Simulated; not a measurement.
# Mn8V8, PBE: a self-consistent calculation at fixed positions

Program: an electronic-structure code (development build), plane waves with its own PAW datasets. The cell is strained, with displaced atoms. It was generated, and needn't be a real material.

## Input

Lengths are in Å, energies in eV and positions fractional. Keys for the starting density, mixing and convergence are left out.

```yaml
crystal:
  lattice:
    - [5.983353, -0.069578, -0.102404]
    - [-0.12078, 5.79136, 2.832655]
    - [-0.102404, -0.013903, 5.693117]
  atoms:
    - { symbol: Mn, position: [0.998016, 0.990448, 0.007071] }
    - { symbol: Mn, position: [0.982522, 0.998445, 0.494515] }
    - { symbol: Mn, position: [0.992704, 0.514669, 0.252792] }
    - { symbol: Mn, position: [0.00096, 0.504729, 0.733027] }
    - { symbol: Mn, position: [0.50791, 0.989198, 0.021552] }
    - { symbol: Mn, position: [0.498624, 0.004261, 0.493231] }
    - { symbol: Mn, position: [0.498533, 0.487653, 0.248721] }
    - { symbol: Mn, position: [0.489736, 0.508048, 0.739317] }
    - { symbol: V, position: [0.257748, 0.259218, 0.125184] }
    - { symbol: V, position: [0.27545, 0.241995, 0.616066] }
    - { symbol: V, position: [0.243477, 0.743604, 0.379046] }
    - { symbol: V, position: [0.263787, 0.749465, 0.884206] }
    - { symbol: V, position: [0.74098, 0.230774, 0.130069] }
    - { symbol: V, position: [0.750248, 0.243546, 0.637236] }
    - { symbol: V, position: [0.766589, 0.766762, 0.374837] }
    - { symbol: V, position: [0.734758, 0.75442, 0.866493] }
kpoints:
  mp_grid: { grid: [3, 3, 4], shift: [0.5, 0.5, 0.0] }
magnetization:
  spin_polarized: false
scf:
  occupations: { method: fermi_dirac }
  lower_state_search: "off"
hamiltonian:
  pseudopotentials: { kind: paw }
  xc: pbe
basis:
  ecutwfc: 420
```

## Result

- Free energy: -54493.0586 eV per cell, -3405.8162 eV per atom (its zero depends on the PAW datasets)
- Energy extrapolated to zero smearing: -54492.9024 eV per cell
- Valence electrons: 224
- k-points at the start of the run: 19
- Spin: not polarised

Electrons near each atom are the smooth valence density's integral over a sphere (radii in Å: Mn 1.40, V 1.40). The spheres may overlap, only waves up to 11 Å⁻¹ are summed, and the values aren't ionic charges.

| Atom | Electrons |
|---|---|
| Mn 1 | 14.99 |
| Mn 2 | 15.05 |
| Mn 3 | 14.92 |
| Mn 4 | 14.92 |
| Mn 5 | 15.11 |
| Mn 6 | 15.14 |
| Mn 7 | 15.06 |
| Mn 8 | 15.01 |
| V 9 | 12.55 |
| V 10 | 12.55 |
| V 11 | 12.67 |
| V 12 | 12.55 |
| V 13 | 12.64 |
| V 14 | 12.56 |
| V 15 | 12.79 |
| V 16 | 12.59 |

Long-wave Fourier components of the smooth valence density, as its integral over the cell times exp(-iG·r), in electrons:

| h k l | d, Å | Re | Im |
|---|---|---|---|
| 1 0 0 | 5.979 | -3.47 | 1.84 |
| 0 1 0 | 5.797 | 2.81 | 2.83 |
| 0 0 1 | 5.119 | -2.76 | -3.47 |
| 0 1 1 | 5.097 | 0.71 | -1.69 |
| 1 -1 0 | 4.212 | -0.20 | 1.47 |
| 1 1 0 | 4.114 | -0.02 | 10.4 |
| 1 -1 -1 | 3.962 | 3.16 | 2.52 |
| 1 0 -1 | 3.930 | -2.47 | 1.02 |
| 1 0 1 | 3.849 | -2.42 | -1.74 |
| 1 1 1 | 3.801 | 7.06 | -1.90 |
| 0 1 -1 | 3.205 | 2.21 | 4.34 |
| 0 2 1 | 3.189 | 0.45 | 0.28 |
| 2 0 0 | 2.990 | 17.4 | 7.52 |
| 0 2 0 | 2.898 | 16.7 | -0.71 |

This state isn't known to be the ground state.
